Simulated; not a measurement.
# Te12Sb6Ag6, r2SCAN: a self-consistent calculation at fixed positions

Program: an electronic-structure code (development build), plane waves with its own PAW datasets. The cell is a slab in vacuum. It was generated, and needn't be a real material.

## Input

Lengths are in Å, energies in eV and positions fractional. Keys for the starting density, mixing and convergence are left out.

```yaml
crystal:
  lattice:
    - [4.291578, 0.0, 0.0]
    - [4.8e-05, -4.291623, 0.0]
    - [0.0, 0.0, 50.49724468]
  atoms:
    - { symbol: Te, position: [0.009335, 0.015027, 0.23034487] }
    - { symbol: Te, position: [0.996492, 0.019189, 0.35193113] }
    - { symbol: Te, position: [0.995014, 0.027356, 0.47006803] }
    - { symbol: Te, position: [0.007414, 0.007884, 0.59233493] }
    - { symbol: Te, position: [0.995663, 0.997318, 0.71245352] }
    - { symbol: Te, position: [0.007737, 0.007776, 0.83167399] }
    - { symbol: Te, position: [0.516076, 0.479859, 0.16832602] }
    - { symbol: Te, position: [0.489508, 0.482651, 0.29232325] }
    - { symbol: Te, position: [0.504913, 0.481075, 0.4105204] }
    - { symbol: Te, position: [0.510739, 0.496475, 0.53036032] }
    - { symbol: Te, position: [0.501023, 0.516776, 0.65169428] }
    - { symbol: Te, position: [0.516345, 0.517856, 0.76992908] }
    - { symbol: Sb, position: [0.01652, 0.020391, 0.16944066] }
    - { symbol: Sb, position: [0.994214, 0.997095, 0.28899721] }
    - { symbol: Sb, position: [0.995931, 0.007676, 0.40898118] }
    - { symbol: Sb, position: [0.007399, 0.008413, 0.52840687] }
    - { symbol: Sb, position: [0.001274, 0.999173, 0.65376917] }
    - { symbol: Sb, position: [0.001234, 0.993425, 0.77155209] }
    - { symbol: Ag, position: [0.502794, 0.500211, 0.23131454] }
    - { symbol: Ag, position: [0.498252, 0.489654, 0.35008312] }
    - { symbol: Ag, position: [0.493032, 0.490004, 0.47002472] }
    - { symbol: Ag, position: [0.508523, 0.47262, 0.59318409] }
    - { symbol: Ag, position: [0.469495, 0.496148, 0.70920656] }
    - { symbol: Ag, position: [0.498879, 0.504425, 0.83106865] }
kpoints:
  mp_grid: { grid: [4, 4, 1], shift: [0.5, 0.5, 0.0] }
magnetization:
  spin_polarized: false
scf:
  occupations: { method: methfessel_paxton, width: 0.0655 }
  lower_state_search: "off"
hamiltonian:
  pseudopotentials: { kind: paw }
  xc: r2scan
efield:
  axis: 3
  dipole_correction: true
  amplitude: -0.227
basis:
  ecutwfc: 500
```

## Result

- Free energy: -168555.9198 eV per cell, -7023.1633 eV per atom (its zero depends on the PAW datasets)
- Energy extrapolated to zero smearing: -168555.9176 eV per cell
- Valence electrons: 396
- k-points at the start of the run: 8
- Spin: not polarised

Electrons near each atom are the smooth valence density's integral over a sphere (radii in Å: Te 1.40, Sb 1.40, Ag 1.40). The spheres may overlap, only waves up to 11 Å⁻¹ are summed, and the values aren't ionic charges.

| Atom | Electrons |
|---|---|
| Te 1 | 14.07 |
| Te 2 | 14.09 |
| Te 3 | 14.09 |
| Te 4 | 14.06 |
| Te 5 | 14.11 |
| Te 6 | 14.03 |
| Te 7 | 14.07 |
| Te 8 | 14.09 |
| Te 9 | 14.10 |
| Te 10 | 14.09 |
| Te 11 | 14.11 |
| Te 12 | 14.10 |
| Sb 13 | 12.94 |
| Sb 14 | 12.97 |
| Sb 15 | 12.99 |
| Sb 16 | 12.95 |
| Sb 17 | 12.96 |
| Sb 18 | 12.96 |
| Ag 19 | 17.91 |
| Ag 20 | 17.94 |
| Ag 21 | 17.94 |
| Ag 22 | 17.92 |
| Ag 23 | 17.94 |
| Ag 24 | 17.88 |

Long-wave Fourier components of the smooth valence density, as its integral over the cell times exp(-iG·r), in electrons:

| h k l | d, Å | Re | Im |
|---|---|---|---|
| 0 0 1 | 50.497 | -134 | 2.40 |
| 0 0 2 | 25.249 | -88.1 | 3.59 |
| 0 0 3 | 16.832 | -27.1 | -1.38 |
| 0 0 4 | 12.624 | 14.6 | 1.35 |
| 0 0 5 | 10.099 | 33.5 | -6.09 |
| 0 0 6 | 8.416 | 31.1 | -3.19 |
| 0 0 7 | 7.214 | 3.88 | 0.31 |
| 0 0 8 | 6.312 | -13.2 | 22.7 |
| 0 0 9 | 5.611 | -32.7 | -18.7 |
| 0 0 10 | 5.050 | -17.1 | -3.44 |
| 0 0 11 | 4.591 | 0.89 | 4.69 |
| 0 1 0 | 4.292 | -24.9 | -13.9 |
| 1 0 0 | 4.292 | -24.7 | -1.93 |
| 0 1 1 | 4.276 | 0.21 | 6.79 |

This state isn't known to be the ground state.
